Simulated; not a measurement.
# PaNa3F8, a composed functional: a self-consistent calculation at fixed positions

Program: an electronic-structure code (development build), plane waves with its own PAW datasets. The cell matches entry 1527191 of the Crystallography Open Database, at 0.992 times its volume per atom.

## Input

Lengths are in Å, energies in eV and positions fractional. Keys for the starting density, mixing and convergence are left out.

```yaml
crystal:
  lattice:
    - [-2.73947189, 2.73947189, 5.47096426]
    - [2.73947189, -2.73947189, 5.47096426]
    - [2.73947189, 2.73947189, -5.47096426]
  atoms:
    - { symbol: Pa, position: [0.0, 0.0, 0.0] }
    - { symbol: Na, position: [0.75, 0.25, 0.5] }
    - { symbol: Na, position: [0.25, 0.75, 0.5] }
    - { symbol: F, position: [0.3489, 0.3489, 0.4726] }
    - { symbol: F, position: [0.3489, 0.8763, 0.0] }
    - { symbol: F, position: [0.8763, 0.8763, 0.5274] }
    - { symbol: F, position: [0.8763, 0.3489, 0.0] }
    - { symbol: F, position: [0.6511, 0.1237, 0.0] }
    - { symbol: F, position: [0.6511, 0.6511, 0.5274] }
    - { symbol: F, position: [0.1237, 0.6511, 0.0] }
    - { symbol: F, position: [0.1237, 0.1237, 0.4726] }
    - { symbol: Na, position: [0.5, 0.5, 0.0] }
kpoints:
  mp_grid: { grid: [4, 4, 5], shift: [0.0, 0.0, 0.0] }
magnetization:
  spin_polarized: false
scf:
  occupations: { method: gaussian, width: 0.0114 }
  lower_state_search: "off"
hamiltonian:
  pseudopotentials: { kind: paw }
  xc: { exchange: rpbe, correlation: lyp }
basis:
  ecutwfc: 420
```

## Result

- Free energy: -24627.3587 eV per cell, -2052.2799 eV per atom (its zero depends on the PAW datasets)
- Energy extrapolated to zero smearing: -24627.3587 eV per cell
- Valence electrons: 96
- k-points at the start of the run: 27
- Spin: not polarised

Electrons near each atom are the smooth valence density's integral over a sphere (radii in Å: Pa 1.40, Na 1.40, F 0.96). The spheres may overlap, only waves up to 11 Å⁻¹ are summed, and the values aren't ionic charges.

| Atom | Electrons |
|---|---|
| Pa 1 | 9.79 |
| Na 2 | 8.28 |
| Na 3 | 8.28 |
| F 4 | 6.74 |
| F 5 | 6.74 |
| F 6 | 6.74 |
| F 7 | 6.74 |
| F 8 | 6.74 |
| F 9 | 6.74 |
| F 10 | 6.74 |
| F 11 | 6.74 |
| Na 12 | 8.35 |

Long-wave Fourier components of the smooth valence density, as its integral over the cell times exp(-iG·r), in electrons:

| h k l | d, Å | Re | Im |
|---|---|---|---|
| 1 1 -1 | 5.471 | 9.21 | 0.00 |
| 0 1 0 | 4.899 | 3.87 | 0.00 |
| 0 1 -1 | 4.899 | 3.87 | 0.00 |
| 1 0 0 | 4.899 | 3.87 | 0.00 |
| 1 0 -1 | 4.899 | 3.87 | 0.00 |
| 0 0 1 | 3.874 | -0.33 | 0.00 |
| 1 -1 0 | 3.874 | -0.33 | 0.00 |
| 0 2 -1 | 3.162 | 25.6 | 0.00 |
| 1 1 0 | 3.162 | 25.6 | 0.00 |
| 1 1 -2 | 3.162 | 25.6 | 0.00 |
| 2 0 -1 | 3.162 | 25.6 | 0.00 |
| 1 2 -2 | 3.036 | -3.98 | 0.00 |
| 1 2 -1 | 3.036 | -3.98 | 0.00 |
| 2 1 -2 | 3.036 | -3.98 | 0.00 |

This state isn't known to be the ground state.
